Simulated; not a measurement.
# Yb2Cu2Si2, a composed functional: a self-consistent calculation at fixed positions

Program: an electronic-structure code (development build), plane waves with its own PAW datasets. The cell is a slab in vacuum. It was generated, and needn't be a real material.

## Input

Lengths are in Å, energies in eV and positions fractional. Keys for the starting density, mixing and convergence are left out.

```yaml
crystal:
  lattice:
    - [4.172651, 0.0, 0.0]
    - [2.201803, -3.664234, 0.0]
    - [0.0, 0.0, 19.075003]
  atoms:
    - { symbol: Yb, position: [0.98685, 0.046707, 0.146184] }
    - { symbol: Yb, position: [0.976768, 0.050713, 0.333474] }
    - { symbol: Cu, position: [0.328428, 0.372863, 0.240227] }
    - { symbol: Cu, position: [0.693178, 0.693979, 0.038898] }
    - { symbol: Si, position: [0.356529, 0.361412, 0.044277] }
    - { symbol: Si, position: [0.654763, 0.77826, 0.23622] }
kpoints:
  mp_grid: { grid: [5, 5, 1], shift: [0.5, 0.0, 0.0] }
magnetization:
  spin_polarized: false
scf:
  occupations: { method: fermi_dirac, width: 0.017 }
  lower_state_search: "off"
hamiltonian:
  pseudopotentials: { kind: paw }
  xc: { exchange: b88, correlation: lda }
basis:
  ecutwfc: 420
```

## Result

- Free energy: -42459.3054 eV per cell, -7076.5509 eV per atom (its zero depends on the PAW datasets)
- Energy extrapolated to zero smearing: -42459.3035 eV per cell
- Valence electrons: 94
- k-points at the start of the run: 13
- Spin: not polarised

Electrons near each atom are the smooth valence density's integral over a sphere (radii in Å: Yb 1.40, Cu 1.40, Si 1.40). The spheres may overlap, only waves up to 11 Å⁻¹ are summed, and the values aren't ionic charges.

| Atom | Electrons |
|---|---|
| Yb 1 | 22.10 |
| Yb 2 | 22.06 |
| Cu 3 | 18.84 |
| Cu 4 | 18.52 |
| Si 5 | 3.20 |
| Si 6 | 3.59 |

Long-wave Fourier components of the smooth valence density, as the integral over the cell of the density times exp(-iG·r), in electrons:

| h k l | d, Å | Re | Im |
|---|---|---|---|
| 0 0 1 | 19.075 | 26.1 | -67.7 |
| 0 0 2 | 9.537 | -20.0 | -15.7 |
| 0 0 3 | 6.358 | 12.8 | -1.70 |
| 0 0 4 | 4.769 | 1.96 | -18.6 |
| 0 0 5 | 3.815 | -0.30 | 0.76 |
| 1 1 0 | 3.675 | 17.1 | -1.18 |
| 0 1 0 | 3.664 | 17.6 | -7.03 |
| 1 1 1 | 3.608 | -3.84 | -28.4 |
| 1 1 -1 | 3.608 | -17.0 | 12.0 |
| 0 1 1 | 3.598 | -20.3 | -4.31 |
| 0 1 -1 | 3.598 | 10.4 | 28.6 |
| 1 0 0 | 3.577 | 21.0 | 5.13 |
| 1 0 1 | 3.515 | -10.4 | -7.79 |
| 1 0 -1 | 3.515 | 0.99 | 31.4 |

This state isn't known to be the ground state.
